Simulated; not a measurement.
# PrRh3, PBE: a self-consistent calculation at fixed positions

Program: an electronic-structure code (development build), plane waves with its own PAW datasets. The cell is a known structure type with other elements put in, then strained and with its atoms displaced. It was generated, and needn't be a real material.

## Input

Lengths are in Å, energies in eV and positions fractional. Keys for the starting density, mixing and convergence are left out.

```yaml
crystal:
  lattice:
    - [3.979374, 0.002312, 0.007805]
    - [0.002312, 3.990287, -0.007675]
    - [0.007805, -0.007675, 3.9878]
  atoms:
    - { symbol: Pr, position: [0.984436, 0.023512, 0.962468] }
    - { symbol: Rh, position: [0.011769, 0.4783, 0.482367] }
    - { symbol: Rh, position: [0.512433, 0.992242, 0.484889] }
    - { symbol: Rh, position: [0.513453, 0.505299, 0.009885] }
kpoints:
  mp_grid: { grid: [5, 5, 5], shift: [0.5, 0.5, 0.0] }
magnetization:
  spin_polarized: false
scf:
  occupations: { method: fermi_dirac }
  lower_state_search: "off"
hamiltonian:
  pseudopotentials: { kind: paw }
  xc: pbe
basis:
  ecutwfc: 420
```

## Result

- Free energy: -26145.0334 eV per cell, -6536.2584 eV per atom (its zero depends on the PAW datasets)
- Energy extrapolated to zero smearing: -26144.9076 eV per cell
- Valence electrons: 64
- k-points at the start of the run: 63
- Spin: not polarised

Electrons near each atom are the smooth valence density's integral over a sphere (radii in Å: Pr 1.40, Rh 1.40). The spheres may overlap, only waves up to 11 Å⁻¹ are summed, and the values aren't ionic charges.

| Atom | Electrons |
|---|---|
| Pr 1 | 10.91 |
| Rh 2 | 16.41 |
| Rh 3 | 16.40 |
| Rh 4 | 16.40 |

Long-wave Fourier components of the smooth valence density, as its integral over the cell times exp(-iG·r), in electrons:

| h k l | d, Å | Re | Im |
|---|---|---|---|
| 0 1 0 | 3.990 | -5.07 | -1.88 |
| 0 0 1 | 3.988 | -5.20 | -1.62 |
| 1 0 0 | 3.979 | -5.09 | 1.93 |
| 0 1 -1 | 2.826 | -5.44 | -1.48 |
| 1 0 1 | 2.822 | -5.25 | 2.96 |
| 1 1 0 | 2.819 | -5.14 | -1.79 |
| 1 -1 0 | 2.816 | -4.95 | 4.14 |
| 0 1 1 | 2.815 | -5.26 | 2.44 |
| 1 0 -1 | 2.811 | -5.10 | -0.34 |
| 1 -1 1 | 2.306 | 27.2 | -0.44 |
| 1 1 1 | 2.302 | 27.3 | 1.10 |
| 1 1 -1 | 2.302 | 27.4 | -2.79 |
| 1 -1 -1 | 2.294 | 26.9 | -4.21 |
| 0 2 0 | 1.995 | 21.8 | 1.35 |

This state isn't known to be the ground state.
